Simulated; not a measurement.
# Cl6Cr2Rb2, LDA: a self-consistent calculation at fixed positions

Program: an electronic-structure code (development build), plane waves with its own PAW datasets. The cell is a known structure type with other elements put in, then strained and with its atoms displaced. It was generated, and needn't be a real material.

## Input

Lengths are in Å, energies in eV and positions fractional. Keys for the starting density, mixing and convergence are left out.

```yaml
crystal:
  lattice:
    - [3.564535, 6.307944, 0.059076]
    - [-3.659036, 6.362504, -0.066962]
    - [0.108066, -0.003904, 6.030247]
  atoms:
    - { symbol: Cl, position: [0.165076, 0.668581, 0.263154] }
    - { symbol: Cl, position: [0.316651, 0.852991, 0.768349] }
    - { symbol: Cl, position: [0.16474, 0.159734, 0.267157] }
    - { symbol: Cl, position: [0.834198, 0.324718, 0.773471] }
    - { symbol: Cl, position: [0.671466, 0.164783, 0.273147] }
    - { symbol: Cl, position: [0.843191, 0.83862, 0.768904] }
    - { symbol: Cr, position: [0.005634, 0.993854, 0.994567] }
    - { symbol: Cr, position: [0.998098, 0.002404, 0.489203] }
    - { symbol: Rb, position: [0.334397, 0.337406, 0.749602] }
    - { symbol: Rb, position: [0.666773, 0.673045, 0.252688] }
kpoints:
  mp_grid: { grid: [3, 3, 3], shift: [0.0, 0.5, 0.0] }
magnetization:
  spin_polarized: false
scf:
  occupations: { method: fermi_dirac }
  lower_state_search: "off"
hamiltonian:
  pseudopotentials: { kind: paw }
  xc: lda
basis:
  ecutwfc: 420
```

## Result

- Free energy: -19261.4805 eV per cell, -1926.1480 eV per atom (its zero depends on the PAW datasets)
- Energy extrapolated to zero smearing: -19261.2084 eV per cell
- Valence electrons: 88
- k-points at the start of the run: 14
- Spin: not polarised

Electrons near each atom are the smooth valence density's integral over a sphere (radii in Å: Cl 1.28, Cr 1.40, Rb 1.40). The spheres may overlap, only waves up to 11 Å⁻¹ are summed, and the values aren't ionic charges.

| Atom | Electrons |
|---|---|
| Cl 1 | 6.16 |
| Cl 2 | 6.19 |
| Cl 3 | 6.16 |
| Cl 4 | 6.15 |
| Cl 5 | 6.16 |
| Cl 6 | 6.17 |
| Cr 7 | 13.11 |
| Cr 8 | 13.05 |
| Rb 9 | 7.41 |
| Rb 10 | 7.41 |

Long-wave Fourier components of the smooth valence density, as its integral over the cell times exp(-iG·r), in electrons:

| h k l | d, Å | Re | Im |
|---|---|---|---|
| 1 1 0 | 6.335 | 24.9 | 0.41 |
| 0 1 0 | 6.313 | 25.4 | 0.05 |
| 1 0 0 | 6.233 | 24.9 | -0.61 |
| 0 0 1 | 6.027 | 0.16 | -0.46 |
| 0 1 -1 | 4.429 | -2.39 | 1.70 |
| 1 0 1 | 4.399 | 2.48 | 0.29 |
| 1 1 -1 | 4.369 | 2.19 | -1.18 |
| 1 1 1 | 4.365 | -1.84 | -0.77 |
| 0 1 1 | 4.293 | 2.21 | 1.48 |
| 1 0 -1 | 4.269 | -1.64 | 0.12 |
| 1 2 0 | 3.669 | 22.2 | -1.38 |
| 2 1 0 | 3.622 | 22.2 | -0.22 |
| 1 -1 0 | 3.610 | 22.2 | -1.10 |
| 2 2 0 | 3.167 | 3.12 | 0.49 |

This state isn't known to be the ground state.
